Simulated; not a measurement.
# NiO2H2, r2SCAN +U: a self-consistent calculation at fixed positions

Program: an electronic-structure code (development build), plane waves with its own PAW datasets. The cell is a known structure type with other elements put in, then strained and with its atoms displaced. It was generated, and needn't be a real material.

## Input

Lengths are in Å, energies in eV and positions fractional. Keys for the starting density, mixing and convergence are left out.

```yaml
crystal:
  lattice:
    - [1.555729, 2.738342, -0.077237]
    - [-1.59638, 2.761812, 0.014473]
    - [-0.126418, -0.049952, 4.374219]
  atoms:
    - { symbol: Ni, position: [0.031544, 0.030026, 0.024107] }
    - { symbol: O, position: [0.283683, 0.370843, 0.228173] }
    - { symbol: O, position: [0.6438, 0.657521, 0.773456] }
    - { symbol: H, position: [0.332243, 0.349065, 0.419391] }
    - { symbol: H, position: [0.689231, 0.675215, 0.536289] }
kpoints:
  mp_grid: { grid: [7, 6, 4], shift: [0.0, 0.0, 0.5] }
magnetization:
  spin_polarized: true
scf:
  occupations: { method: fermi_dirac }
hamiltonian:
  pseudopotentials: { kind: paw }
  xc: r2scan
  hubbard:
    projectors: all-electron-ortho-atomic
    sites: [{ species: Ni, l: d, u_eff: 6.34 }]
    double_counting: amf
basis:
  ecutwfc: 500
```

## Result

- Free energy: -7016.4257 eV per cell, -1403.2851 eV per atom (its zero depends on the PAW datasets)
- Energy extrapolated to zero smearing: -7016.4257 eV per cell
- Valence electrons: 32
- k-points at the start of the run: 84
- Spin: collinear, with every site's spin moment under 0.01 μB

Electrons near each atom are the smooth valence density's integral over a sphere (radii in Å: Ni 1.38, O 0.95, H 0.66). The spheres may overlap, only waves up to 11 Å⁻¹ are summed, and the values aren't ionic charges.

| Atom | Electrons |
|---|---|
| Ni 1 | 17.72 |
| O 2 | 6.09 |
| O 3 | 5.83 |
| H 4 | 1.47 |
| H 5 | 0.86 |

Eigenvalues of the Hubbard occupation matrices (spin up; spin down):

- Ni 1 3d: 0.08 0.99 1.00 1.00 1.00; 0.08 0.99 1.00 1.00 1.00

Long-wave Fourier components of the smooth valence density, as the integral over the cell of the density times exp(-iG·r), in electrons:

| h k l | d, Å | Re | Im |
|---|---|---|---|
| 0 0 1 | 4.368 | 15.4 | -2.46 |
| 0 1 0 | 2.751 | 6.86 | -1.95 |
| 1 1 0 | 2.749 | 7.63 | -5.26 |
| 1 0 0 | 2.713 | 8.61 | -3.36 |
| 1 0 -1 | 2.371 | 18.5 | 0.79 |
| 0 1 1 | 2.370 | 4.83 | -3.30 |
| 1 1 -1 | 2.352 | 4.56 | -3.84 |
| 1 1 1 | 2.303 | 16.5 | -5.13 |
| 0 1 -1 | 2.288 | 17.1 | -1.00 |
| 1 0 1 | 2.244 | 4.14 | -5.36 |
| 0 0 2 | 2.184 | 4.45 | -3.14 |
| 1 0 -2 | 1.755 | 11.9 | 2.00 |
| 0 1 2 | 1.744 | 10.2 | -4.54 |
| 1 1 -2 | 1.730 | 10.2 | -0.71 |

This state isn't known to be the ground state.
